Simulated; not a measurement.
# Ru3TbGa2, r2SCAN: a self-consistent calculation at fixed positions

Program: an electronic-structure code (development build), plane waves with its own PAW datasets. The cell is a known structure type with other elements put in, then strained and with its atoms displaced. It was generated, and needn't be a real material.

## Input

Lengths are in Å, energies in eV and positions fractional. Keys for the starting density, mixing and convergence are left out.

```yaml
crystal:
  lattice:
    - [4.474183, 7.761052, -0.046105]
    - [-4.462117, 7.754085, -0.01207]
    - [-0.015691, -0.015484, 4.074555]
  atoms:
    - { symbol: Ru, position: [0.51514, 0.49254, 0.533767] }
    - { symbol: Ru, position: [0.53631, 0.008167, 0.467987] }
    - { symbol: Ru, position: [0.995327, 0.480254, 0.571389] }
    - { symbol: Tb, position: [0.006916, 0.991264, 0.03971] }
    - { symbol: Ga, position: [0.310012, 0.344343, 0.996405] }
    - { symbol: Ga, position: [0.691071, 0.649035, 0.032632] }
kpoints:
  mp_grid: { grid: [3, 3, 5], shift: [0.0, 0.5, 0.0] }
magnetization:
  spin_polarized: false
scf:
  occupations: { method: fermi_dirac }
  lower_state_search: standard
hamiltonian:
  pseudopotentials: { kind: paw }
  xc: r2scan
basis:
  ecutwfc: 500
```

## Result

- Free energy: -35185.4097 eV per cell, -5864.2349 eV per atom (its zero depends on the PAW datasets)
- Energy extrapolated to zero smearing: -35184.9635 eV per cell
- Valence electrons: 93
- k-points at the start of the run: 23
- Spin: not polarised

Electrons near each atom are the smooth valence density's integral over a sphere (radii in Å: Ru 1.40, Tb 1.40, Ga 1.40). The spheres may overlap, only waves up to 11 Å⁻¹ are summed, and the values aren't ionic charges.

| Atom | Electrons |
|---|---|
| Ru 1 | 14.47 |
| Ru 2 | 14.46 |
| Ru 3 | 14.51 |
| Tb 4 | 16.59 |
| Ga 5 | 11.48 |
| Ga 6 | 11.48 |

Long-wave Fourier components of the smooth valence density, as its integral over the cell times exp(-iG·r), in electrons:

| h k l | d, Å | Re | Im |
|---|---|---|---|
| 1 1 0 | 7.757 | -10.4 | 1.08 |
| 1 0 0 | 7.749 | -6.16 | 4.50 |
| 0 1 0 | 7.738 | -11.6 | -2.65 |
| 2 1 0 | 4.479 | 21.6 | -6.74 |
| 1 2 0 | 4.473 | 23.5 | 9.36 |
| 1 -1 0 | 4.468 | 22.8 | -0.27 |
| 0 0 1 | 4.074 | -0.39 | 0.09 |
| 2 2 0 | 3.879 | 38.1 | -3.75 |
| 2 0 0 | 3.874 | 32.1 | -7.67 |
| 0 2 0 | 3.869 | 41.0 | 3.90 |
| 1 0 -1 | 3.622 | 14.7 | -6.70 |
| 1 1 -1 | 3.618 | 11.6 | 1.72 |
| 0 1 1 | 3.610 | 13.8 | -8.94 |
| 0 1 -1 | 3.601 | 8.57 | 14.1 |

This state isn't known to be the ground state.
